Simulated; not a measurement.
# Ru2Sn8Mg2, a composed functional: a self-consistent calculation at fixed positions

Program: an electronic-structure code (development build), plane waves with its own PAW datasets. The cell matches entry 1534610 of the Crystallography Open Database, at 1.014 times its volume per atom.

## Input

Lengths are in Å, energies in eV and positions fractional. Keys for the starting density, mixing and convergence are left out.

```yaml
crystal:
  lattice:
    - [0.0, 6.777885, 0.0]
    - [6.777885, 0.0, 0.0]
    - [3.388942, 3.388942, -5.616091]
  atoms:
    - { symbol: Ru, position: [0.25, 0.25, 0.5] }
    - { symbol: Ru, position: [0.75, 0.75, 0.5] }
    - { symbol: Sn, position: [0.70555, 0.51527, 0.27918] }
    - { symbol: Sn, position: [0.51527, 0.01527, 0.27918] }
    - { symbol: Sn, position: [0.01527, 0.20555, 0.27918] }
    - { symbol: Sn, position: [0.20555, 0.70555, 0.27918] }
    - { symbol: Sn, position: [0.79445, 0.29445, 0.72082] }
    - { symbol: Sn, position: [0.98473, 0.79445, 0.72082] }
    - { symbol: Sn, position: [0.48473, 0.98473, 0.72082] }
    - { symbol: Sn, position: [0.29445, 0.48473, 0.72082] }
    - { symbol: Mg, position: [0.0, 0.0, 0.0] }
    - { symbol: Mg, position: [0.5, 0.5, 0.0] }
kpoints:
  mp_grid: { grid: [3, 3, 3], shift: [0.0, 0.0, 0.5] }
magnetization:
  spin_polarized: false
scf:
  occupations: { method: fermi_dirac, width: 0.0358 }
  lower_state_search: "off"
hamiltonian:
  pseudopotentials: { kind: paw }
  xc: { exchange: r2scan, correlation: pbesol }
basis:
  ecutwfc: 500
```

## Result

- Free energy: -64037.2422 eV per cell, -5336.4368 eV per atom (its zero depends on the PAW datasets)
- Energy extrapolated to zero smearing: -64037.2401 eV per cell
- Valence electrons: 164
- k-points at the start of the run: 6
- Spin: not polarised

Electrons near each atom are the smooth valence density's integral over a sphere (radii in Å: Ru 1.40, Sn 1.40, Mg 1.40). The spheres may overlap, only waves up to 11 Å⁻¹ are summed, and the values aren't ionic charges.

| Atom | Electrons |
|---|---|
| Ru 1 | 15.16 |
| Ru 2 | 15.16 |
| Sn 3 | 12.30 |
| Sn 4 | 12.30 |
| Sn 5 | 12.30 |
| Sn 6 | 12.30 |
| Sn 7 | 12.30 |
| Sn 8 | 12.30 |
| Sn 9 | 12.30 |
| Sn 10 | 12.30 |
| Mg 11 | 9.02 |
| Mg 12 | 9.02 |

Long-wave Fourier components of the smooth valence density, as the integral over the cell of the density times exp(-iG·r), in electrons:

| h k l | d, Å | Re | Im |
|---|---|---|---|
| 0 0 1 | 5.616 | -27.1 | 0.00 |
| 1 -1 0 | 4.793 | 15.1 | 0.00 |
| 1 1 1 | 4.793 | 15.1 | 0.00 |
| 1 -1 1 | 3.646 | -3.00 | 0.00 |
| 1 -1 -1 | 3.646 | -3.00 | 0.00 |
| 1 1 0 | 3.646 | -3.00 | 0.00 |
| 1 1 2 | 3.646 | -3.00 | 0.00 |
| 0 2 1 | 3.389 | 10.3 | 0.00 |
| 2 0 1 | 3.389 | 10.3 | 0.00 |
| 1 2 1 | 2.926 | 31.5 | 0.00 |
| 1 -2 0 | 2.926 | -31.5 | 0.00 |
| 1 -2 -1 | 2.926 | -31.5 | 0.00 |
| 2 1 1 | 2.926 | -31.5 | 0.00 |
| 2 -1 0 | 2.926 | 31.5 | 0.00 |

This state isn't known to be the ground state.
